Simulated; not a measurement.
# Br4PdHf2, PBE with spin-orbit coupling: a self-consistent calculation at fixed positions

Program: an electronic-structure code (development build), plane waves with its own PAW datasets. The cell is a known structure type with other elements put in, at an estimated volume. It was generated, and needn't be a real material.

## Input

Lengths are in Å, energies in eV and positions fractional. Keys for the starting density, mixing and convergence are left out.

```yaml
crystal:
  lattice:
    - [7.020119, 0.0, 0.0]
    - [0.0, 7.020119, 0.0]
    - [0.0, 0.0, 4.082831]
  atoms:
    - { symbol: Br, position: [0.23323, 0.23323, 0.0] }
    - { symbol: Br, position: [0.76677, 0.23323, 0.0] }
    - { symbol: Br, position: [0.76677, 0.76677, 0.0] }
    - { symbol: Br, position: [0.23323, 0.76677, 0.0] }
    - { symbol: Pd, position: [0.0, 0.0, 0.0] }
    - { symbol: Hf, position: [0.5, 0.0, 0.5] }
    - { symbol: Hf, position: [0.0, 0.5, 0.5] }
kpoints:
  mp_grid: { grid: [3, 3, 5], shift: [0.5, 0.5, 0.0] }
magnetization:
  noncollinear: true
  spin_orbit: true
scf:
  occupations: { method: fermi_dirac, width: 0.0352 }
hamiltonian:
  pseudopotentials: { kind: paw_fr }
  xc: pbe
basis:
  ecutwfc: 420
```

## Result

- Free energy: -49585.5201 eV per cell, -7083.6457 eV per atom (its zero depends on the PAW datasets)
- Energy extrapolated to zero smearing: -49585.4966 eV per cell
- Valence electrons: 98
- k-points at the start of the run: 9
- Spin: spinor wavefunctions, with every site's spin moment under 0.01 μB

Electrons near each atom are the smooth valence density's integral over a sphere (radii in Å: Br 1.40, Pd 1.40, Hf 1.40). The spheres may overlap, only waves up to 11 Å⁻¹ are summed, and the values aren't ionic charges.

| Atom | Electrons |
|---|---|
| Br 1 | 6.19 |
| Br 2 | 6.19 |
| Br 3 | 6.19 |
| Br 4 | 6.19 |
| Pd 5 | 17.77 |
| Hf 6 | 23.58 |
| Hf 7 | 23.58 |

Long-wave Fourier components of the smooth valence density, as its integral over the cell times exp(-iG·r), in electrons:

| h k l | d, Å | Re | Im |
|---|---|---|---|
| 0 1 0 | 7.020 | 18.9 | 0.00 |
| 1 0 0 | 7.020 | 18.9 | 0.00 |
| 1 1 0 | 4.964 | -28.1 | 0.00 |
| 1 -1 0 | 4.964 | -28.1 | 0.00 |
| 0 0 1 | 4.083 | -9.43 | 0.00 |
| 0 1 1 | 3.529 | 14.5 | 0.00 |
| 0 1 -1 | 3.529 | 14.5 | 0.00 |
| 1 0 1 | 3.529 | 14.5 | 0.00 |
| 1 0 -1 | 3.529 | 14.5 | 0.00 |
| 0 2 0 | 3.510 | 36.8 | 0.00 |
| 2 0 0 | 3.510 | 36.8 | 0.00 |
| 1 1 1 | 3.153 | 47.7 | 0.00 |
| 1 1 -1 | 3.153 | 47.7 | 0.00 |
| 1 -1 1 | 3.153 | 47.7 | 0.00 |

This state isn't known to be the ground state.
